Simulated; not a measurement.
# OSH2, r2SCAN: a self-consistent calculation at fixed positions

Program: an electronic-structure code (development build), plane waves with its own PAW datasets. The system is an isolated atom, molecule or cluster in a periodic box.

## Input

Lengths are in Å, energies in eV and positions fractional. Keys for the starting density, mixing and convergence are left out.

```yaml
crystal:
  lattice:
    - [9.301187, 0.0, 0.0]
    - [0.0, 10.47411, 0.0]
    - [0.0, 0.0, 9.156186]
  atoms:
    - { symbol: O, position: [0.573778264, 0.455975078, 0.455058982] }
    - { symbol: S, position: [0.426221736, 0.553823343, 0.432971521] }
    - { symbol: H, position: [0.530497019, 0.37849209, 0.491285914] }
    - { symbol: H, position: [0.466288342, 0.62150791, 0.567028479] }
kpoints:
  mp_grid: { grid: [1, 1, 1], shift: [0.0, 0.0, 0.0] }
magnetization:
  spin_polarized: false
scf:
  occupations: { method: fermi_dirac }
  lower_state_search: "off"
hamiltonian:
  pseudopotentials: { kind: paw }
  xc: r2scan
basis:
  ecutwfc: 500
```

## Result

- Free energy: -1504.6236 eV per cell, -376.1559 eV per atom (its zero depends on the PAW datasets)
- Energy extrapolated to zero smearing: -1504.6236 eV per cell
- Valence electrons: 14
- k-points at the start of the run: 1
- Spin: not polarised

Electrons near each atom are the smooth valence density's integral over a sphere (radii in Å: O 0.95, S 1.32, H 0.66). The spheres may overlap, only waves up to 11 Å⁻¹ are summed, and the values aren't ionic charges.

| Atom | Electrons |
|---|---|
| O 1 | 5.86 |
| S 2 | 5.59 |
| H 3 | 1.06 |
| H 4 | 0.67 |

Long-wave Fourier components of the smooth valence density, as its integral over the cell times exp(-iG·r), in electrons:

| h k l | d, Å | Re | Im |
|---|---|---|---|
| 0 1 0 | 10.474 | -12.4 | 0.31 |
| 1 0 0 | 9.301 | -11.9 | 0.21 |
| 0 0 1 | 9.156 | -12.3 | -3.63 |
| 1 1 0 | 6.955 | 12.1 | -0.56 |
| 1 -1 0 | 6.955 | 8.75 | -0.10 |
| 0 1 1 | 6.894 | 10.9 | 3.25 |
| 0 1 -1 | 6.894 | 10.9 | -3.36 |
| 1 0 1 | 6.525 | 10.4 | 2.59 |
| 1 0 -1 | 6.525 | 10.5 | -3.44 |
| 1 1 1 | 5.538 | -10.6 | -2.67 |
| 1 1 -1 | 5.538 | -10.7 | 3.70 |
| 1 -1 1 | 5.538 | -7.74 | -1.82 |
| 1 -1 -1 | 5.538 | -7.77 | 2.80 |
| 0 2 0 | 5.237 | 8.41 | 0.00 |

This state isn't known to be the ground state.
